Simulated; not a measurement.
# Ca2Mo2O8, r2SCAN +U: a self-consistent calculation at fixed positions

Program: an electronic-structure code (development build), plane waves with its own PAW datasets. The cell is strained, with displaced atoms. It was generated, and needn't be a real material.

## Input

Lengths are in Å, energies in eV and positions fractional. Keys for the starting density, mixing and convergence are left out.

```yaml
crystal:
  lattice:
    - [-2.5101688, 5.33262566, 2.54041369]
    - [2.43717611, -5.32160702, 2.52788269]
    - [2.49242147, 5.31331011, -2.51748003]
  atoms:
    - { symbol: Ca, position: [0.61920455, 0.26068521, 0.86082728] }
    - { symbol: Ca, position: [0.37589844, 0.7331177, 0.13307545] }
    - { symbol: Mo, position: [0.10886586, 0.24999783, 0.38343482] }
    - { symbol: Mo, position: [0.88521039, 0.73698718, 0.61016433] }
    - { symbol: O, position: [0.16844885, 0.10858644, 0.8581864] }
    - { symbol: O, position: [0.71613332, 0.34591469, 0.54090405] }
    - { symbol: O, position: [0.82036871, 0.89375592, 0.14097632] }
    - { symbol: O, position: [0.24345295, 0.61879868, 0.44040197] }
    - { symbol: O, position: [0.03156252, 0.33516791, 0.7288681] }
    - { symbol: O, position: [0.37420446, 0.13817239, 0.18171956] }
    - { symbol: O, position: [0.95412325, 0.6841939, 0.28987448] }
    - { symbol: O, position: [0.60071416, 0.81962748, 0.77302305] }
kpoints:
  mp_grid: { grid: [4, 5, 4], shift: [0.5, 0.5, 0.5] }
magnetization:
  spin_polarized: false
scf:
  occupations: { method: fermi_dirac }
  lower_state_search: "off"
hamiltonian:
  pseudopotentials: { kind: paw }
  xc: r2scan
  hubbard:
    projectors: all-electron-ortho-atomic
    sites: [{ species: Mo, l: d, u: 2.24, j: 0.72 }]
basis:
  ecutwfc: 500
```

## Result

- Free energy: -18130.2650 eV per cell, -1510.8554 eV per atom (its zero depends on the PAW datasets)
- Energy extrapolated to zero smearing: -18130.2650 eV per cell
- Valence electrons: 96
- k-points at the start of the run: 40
- Spin: not polarised

Electrons near each atom are the smooth valence density's integral over a sphere (radii in Å: Ca 1.40, Mo 1.40, O 0.95). The spheres may overlap, only waves up to 11 Å⁻¹ are summed, and the values aren't ionic charges.

| Atom | Electrons |
|---|---|
| Ca 1 | 8.74 |
| Ca 2 | 8.74 |
| Mo 3 | 15.23 |
| Mo 4 | 15.38 |
| O 5 | 6.14 |
| O 6 | 6.04 |
| O 7 | 6.13 |
| O 8 | 6.05 |
| O 9 | 5.82 |
| O 10 | 5.71 |
| O 11 | 5.86 |
| O 12 | 5.71 |

Eigenvalues of the Hubbard occupation matrices (for one spin):

- Mo 3 4d: 0.38 0.39 0.41 0.41 0.42
- Mo 4 4d: 0.38 0.39 0.41 0.41 0.42

Long-wave Fourier components of the smooth valence density, as its integral over the cell times exp(-iG·r), in electrons:

| h k l | d, Å | Re | Im |
|---|---|---|---|
| 1 -1 1 | 5.323 | 3.07 | -0.17 |
| 1 0 0 | 4.584 | 11.2 | 0.02 |
| 0 1 -1 | 4.569 | 8.22 | 0.44 |
| 1 -1 0 | 4.479 | 4.51 | -0.29 |
| 0 0 1 | 4.467 | -8.05 | -0.11 |
| 1 0 -1 | 3.556 | -2.17 | -0.62 |
| 0 1 0 | 3.512 | 0.28 | 0.12 |
| 2 -1 0 | 2.964 | 26.3 | 0.97 |
| 0 1 -2 | 2.949 | -26.3 | 0.69 |
| 1 0 1 | 2.932 | -25.9 | -2.67 |
| 1 -2 1 | 2.931 | 26.4 | 0.64 |
| 2 -1 1 | 2.913 | -5.30 | -0.55 |
| 1 -2 2 | 2.901 | -7.04 | -0.45 |
| 2 -2 1 | 2.884 | 8.98 | 0.81 |

This state isn't known to be the ground state.
